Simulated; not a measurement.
# ThIn3, PBE: a self-consistent calculation at fixed positions

Program: an electronic-structure code (development build), plane waves with its own PAW datasets. The cell matches entry 1539567 of the Crystallography Open Database, at 1.015 times its volume per atom.

## Input

Lengths are in Å, energies in eV and positions fractional. Keys for the starting density, mixing and convergence are left out.

```yaml
crystal:
  lattice:
    - [4.984954, 0.0, 0.0]
    - [0.0, 4.984954, 0.0]
    - [0.0, 0.0, 4.984954]
  atoms:
    - { symbol: Th, position: [0.0, 0.0, 0.0] }
    - { symbol: In, position: [0.0, 0.5, 0.5] }
    - { symbol: In, position: [0.5, 0.0, 0.5] }
    - { symbol: In, position: [0.5, 0.5, 0.0] }
kpoints:
  mp_grid: { grid: [4, 4, 4], shift: [0.5, 0.5, 0.5] }
magnetization:
  spin_polarized: false
scf:
  occupations: { method: fermi_dirac, width: 0.0508 }
  lower_state_search: "off"
hamiltonian:
  pseudopotentials: { kind: paw }
  xc: pbe
basis:
  ecutwfc: 420
```

## Result

- Free energy: -30028.1904 eV per cell, -7507.0476 eV per atom (its zero depends on the PAW datasets)
- Energy extrapolated to zero smearing: -30028.1870 eV per cell
- Valence electrons: 51
- k-points at the start of the run: 4
- Spin: not polarised

Electrons near each atom are the smooth valence density's integral over a sphere (radii in Å: Th 1.40, In 1.40). The spheres may overlap, only waves up to 11 Å⁻¹ are summed, and the values aren't ionic charges.

| Atom | Electrons |
|---|---|
| Th 1 | 8.42 |
| In 2 | 11.38 |
| In 3 | 11.38 |
| In 4 | 11.38 |

Long-wave Fourier components of the smooth valence density, as its integral over the cell times exp(-iG·r), in electrons:

| h k l | d, Å | Re | Im |
|---|---|---|---|
| 0 0 1 | 4.985 | -2.78 | 0.00 |
| 0 1 0 | 4.985 | -2.78 | 0.00 |
| 1 0 0 | 4.985 | -2.78 | 0.00 |
| 0 1 1 | 3.525 | -3.69 | 0.00 |
| 0 1 -1 | 3.525 | -3.69 | 0.00 |
| 1 0 1 | 3.525 | -3.69 | 0.00 |
| 1 0 -1 | 3.525 | -3.69 | 0.00 |
| 1 1 0 | 3.525 | -3.69 | 0.00 |
| 1 -1 0 | 3.525 | -3.69 | 0.00 |
| 1 1 1 | 2.878 | 25.1 | 0.00 |
| 1 1 -1 | 2.878 | 25.1 | 0.00 |
| 1 -1 1 | 2.878 | 25.1 | 0.00 |
| 1 -1 -1 | 2.878 | 25.1 | 0.00 |
| 0 0 2 | 2.493 | 21.2 | 0.00 |

This state isn't known to be the ground state.
